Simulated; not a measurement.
# Se4Ni2Cu, PBE with spin-orbit coupling: a self-consistent calculation at fixed positions

Program: an electronic-structure code (development build), plane waves with its own PAW datasets. The cell is a known structure type with other elements put in, at an estimated volume. It was generated, and needn't be a real material.

## Input

Lengths are in Å, energies in eV and positions fractional. Keys for the starting density, mixing and convergence are left out.

```yaml
crystal:
  lattice:
    - [0.0, 5.453159, 0.0]
    - [5.453159, 0.0, 0.0]
    - [2.726579, 2.726579, -5.094236]
  atoms:
    - { symbol: Se, position: [0.39, 0.38, 0.74] }
    - { symbol: Se, position: [0.62, 0.13, 0.26] }
    - { symbol: Se, position: [0.87, 0.88, 0.74] }
    - { symbol: Se, position: [0.12, 0.61, 0.26] }
    - { symbol: Ni, position: [0.75, 0.25, 0.5], spin: 2, spin_axis: [0.42676, 0.42676, -0.79734] }
    - { symbol: Ni, position: [0.5, 0.5, 0.0], spin: 2, spin_axis: [0.42676, 0.42676, -0.79734] }
    - { symbol: Cu, position: [0.0, 0.0, 0.0], spin: 1, spin_axis: [0.42676, 0.42676, -0.79734] }
kpoints:
  mp_grid: { grid: [4, 4, 4], shift: [0.0, 0.0, 0.0] }
magnetization:
  noncollinear: true
  spin_orbit: true
scf:
  occupations: { method: fermi_dirac }
hamiltonian:
  pseudopotentials: { kind: paw_fr }
  xc: pbe
basis:
  ecutwfc: 420
```

## Result

- Free energy: -40183.2452 eV per cell, -5740.4636 eV per atom (its zero depends on the PAW datasets)
- Energy extrapolated to zero smearing: -40183.1431 eV per cell
- Valence electrons: 119
- k-points at the start of the run: 64
- Spin: spinor wavefunctions, with every site's spin moment under 0.01 μB

Electrons near each atom are the smooth valence density's integral over a sphere (radii in Å: Se 1.40, Ni 1.38, Cu 1.40). The spheres may overlap, only waves up to 11 Å⁻¹ are summed, and the values aren't ionic charges.

| Atom | Electrons |
|---|---|
| Se 1 | 15.06 |
| Se 2 | 15.06 |
| Se 3 | 15.06 |
| Se 4 | 15.06 |
| Ni 5 | 18.03 |
| Ni 6 | 17.78 |
| Cu 7 | 18.67 |

Long-wave Fourier components of the smooth valence density, as its integral over the cell times exp(-iG·r), in electrons:

| h k l | d, Å | Re | Im |
|---|---|---|---|
| 0 0 1 | 5.094 | 13.6 | 0.00 |
| 0 1 0 | 4.808 | -0.18 | -17.1 |
| 1 0 0 | 4.808 | -0.18 | 17.1 |
| 0 1 1 | 4.808 | -0.18 | 17.1 |
| 1 0 1 | 4.808 | -0.18 | -17.1 |
| 1 -1 0 | 3.856 | 15.9 | 0.00 |
| 1 1 1 | 3.856 | 15.9 | 0.00 |
| 1 1 0 | 3.075 | 42.1 | 43.8 |
| 1 -1 1 | 3.075 | 42.1 | 43.8 |
| 1 -1 -1 | 3.075 | 42.1 | -43.8 |
| 1 1 2 | 3.075 | 42.1 | -43.8 |
| 0 1 -1 | 2.883 | 2.00 | 12.4 |
| 1 0 -1 | 2.883 | 2.00 | -12.4 |
| 0 1 2 | 2.883 | 2.00 | -12.4 |

This state isn't known to be the ground state.
